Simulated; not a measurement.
# Ag2Eu2Cu2S2, a composed functional: a self-consistent calculation at fixed positions

Program: an electronic-structure code (development build), plane waves with its own PAW datasets. The cell is a known structure type with other elements put in, at an estimated volume. It was generated, and needn't be a real material.

## Input

Lengths are in Å, energies in eV and positions fractional. Keys for the starting density, mixing and convergence are left out.

```yaml
crystal:
  lattice:
    - [4.090646, 0.0, 0.0]
    - [0.0, 4.090646, 0.0]
    - [0.0, 0.0, 8.951978]
  atoms:
    - { symbol: Ag, position: [0.25, 0.75, 0.5] }
    - { symbol: Ag, position: [0.75, 0.25, 0.5] }
    - { symbol: Eu, position: [0.25, 0.25, 0.1708] }
    - { symbol: Eu, position: [0.75, 0.75, 0.8292] }
    - { symbol: Cu, position: [0.25, 0.75, 0.0] }
    - { symbol: Cu, position: [0.75, 0.25, 0.0] }
    - { symbol: S, position: [0.25, 0.25, 0.6646] }
    - { symbol: S, position: [0.75, 0.75, 0.3354] }
kpoints:
  mp_grid: { grid: [5, 5, 2], shift: [0.0, 0.0, 0.5] }
magnetization:
  spin_polarized: false
scf:
  occupations: { method: fermi_dirac }
  lower_state_search: "off"
hamiltonian:
  pseudopotentials: { kind: paw }
  xc:
    exchange: { pbe: { weight: 1.0, kappa: 1.119, mu: 0.1838 } }
    correlation: pbe
basis:
  ecutwfc: 420
```

## Result

- Free energy: -47594.2894 eV per cell, -5949.2862 eV per atom (its zero depends on the PAW datasets)
- Energy extrapolated to zero smearing: -47593.4416 eV per cell
- Valence electrons: 122
- k-points at the start of the run: 6
- Spin: not polarised

Electrons near each atom are the smooth valence density's integral over a sphere (radii in Å: Ag 1.40, Eu 1.40, Cu 1.40, S 1.32). The spheres may overlap, only waves up to 11 Å⁻¹ are summed, and the values aren't ionic charges.

| Atom | Electrons |
|---|---|
| Ag 1 | 18.26 |
| Ag 2 | 18.26 |
| Eu 3 | 15.00 |
| Eu 4 | 15.00 |
| Cu 5 | 18.80 |
| Cu 6 | 18.80 |
| S 7 | 5.40 |
| S 8 | 5.40 |

Long-wave Fourier components of the smooth valence density, as its integral over the cell times exp(-iG·r), in electrons:

| h k l | d, Å | Re | Im |
|---|---|---|---|
| 0 0 1 | 8.952 | 10.1 | 0.00 |
| 0 0 2 | 4.476 | 47.0 | 0.00 |
| 0 1 1 | 3.721 | -13.8 | 0.00 |
| 0 1 -1 | 3.721 | 13.8 | 0.00 |
| 1 0 1 | 3.721 | -13.8 | 0.00 |
| 1 0 -1 | 3.721 | 13.8 | 0.00 |
| 0 1 2 | 3.020 | -20.9 | 0.00 |
| 0 1 -2 | 3.020 | 20.9 | 0.00 |
| 1 0 2 | 3.020 | -20.9 | 0.00 |
| 1 0 -2 | 3.020 | 20.9 | 0.00 |
| 0 0 3 | 2.984 | -10.0 | 0.00 |
| 1 1 0 | 2.893 | 29.6 | 0.00 |
| 1 -1 0 | 2.893 | -29.6 | 0.00 |
| 1 1 1 | 2.752 | -2.04 | 0.00 |

This state isn't known to be the ground state.
